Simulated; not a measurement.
# NaNbO3, r2SCAN with spin-orbit coupling: a self-consistent calculation at fixed positions

Program: an electronic-structure code (development build), plane waves with its own PAW datasets. The cell is strained, with displaced atoms. It was generated, and needn't be a real material.

## Input

Lengths are in Å, energies in eV and positions fractional. Keys for the starting density, mixing and convergence are left out.

```yaml
crystal:
  lattice:
    - [3.80228, 0.029548, 0.003864]
    - [0.029548, 3.792166, -0.05191]
    - [0.003864, -0.05191, 3.843316]
  atoms:
    - { symbol: Na, position: [0.011169, 0.001367, 0.986576] }
    - { symbol: Nb, position: [0.491722, 0.49678, 0.489899], spin: 1, spin_axis: [0.00101, -0.01351, 0.99991] }
    - { symbol: O, position: [0.502, 0.505184, 0.004491] }
    - { symbol: O, position: [0.003268, 0.488057, 0.500744] }
    - { symbol: O, position: [0.496761, 0.991521, 0.504762] }
kpoints:
  mp_grid: { grid: [5, 5, 5], shift: [0.0, 0.0, 0.0] }
magnetization:
  noncollinear: true
  spin_orbit: true
scf:
  occupations: { method: fermi_dirac }
hamiltonian:
  pseudopotentials: { kind: paw_fr }
  xc: r2scan
basis:
  ecutwfc: 500
```

## Result

- Free energy: -7757.7041 eV per cell, -1551.5408 eV per atom (its zero depends on the PAW datasets)
- Energy extrapolated to zero smearing: -7757.7041 eV per cell
- Valence electrons: 40
- k-points at the start of the run: 125
- Spin: spinor wavefunctions, with every site's spin moment under 0.01 μB

Electrons near each atom are the smooth valence density's integral over a sphere (radii in Å: Na 1.40, Nb 1.40, O 0.95). The spheres may overlap, only waves up to 11 Å⁻¹ are summed, and the values aren't ionic charges.

| Atom | Electrons |
|---|---|
| Na 1 | 8.27 |
| Nb 2 | 12.75 |
| O 3 | 5.89 |
| O 4 | 5.91 |
| O 5 | 5.91 |

Long-wave Fourier components of the smooth valence density, as the integral over the cell of the density times exp(-iG·r), in electrons:

| h k l | d, Å | Re | Im |
|---|---|---|---|
| 0 0 1 | 3.842 | -6.12 | 0.12 |
| 1 0 0 | 3.802 | -6.06 | -1.09 |
| 0 1 0 | 3.791 | -6.03 | -0.17 |
| 0 1 -1 | 2.736 | 8.02 | -0.87 |
| 1 0 1 | 2.706 | 7.96 | 1.04 |
| 1 1 0 | 2.706 | 7.96 | -0.81 |
| 1 0 -1 | 2.699 | 7.89 | -0.84 |
| 1 -1 0 | 2.664 | 7.89 | 0.43 |
| 0 1 1 | 2.663 | 7.85 | 1.43 |
| 1 1 -1 | 2.231 | 11.7 | -0.45 |
| 1 -1 1 | 2.211 | 11.7 | -0.92 |
| 1 1 1 | 2.194 | 11.7 | -0.51 |
| 1 -1 -1 | 2.168 | 11.5 | -0.84 |
| 0 0 2 | 1.921 | 17.3 | 0.92 |

This state isn't known to be the ground state.
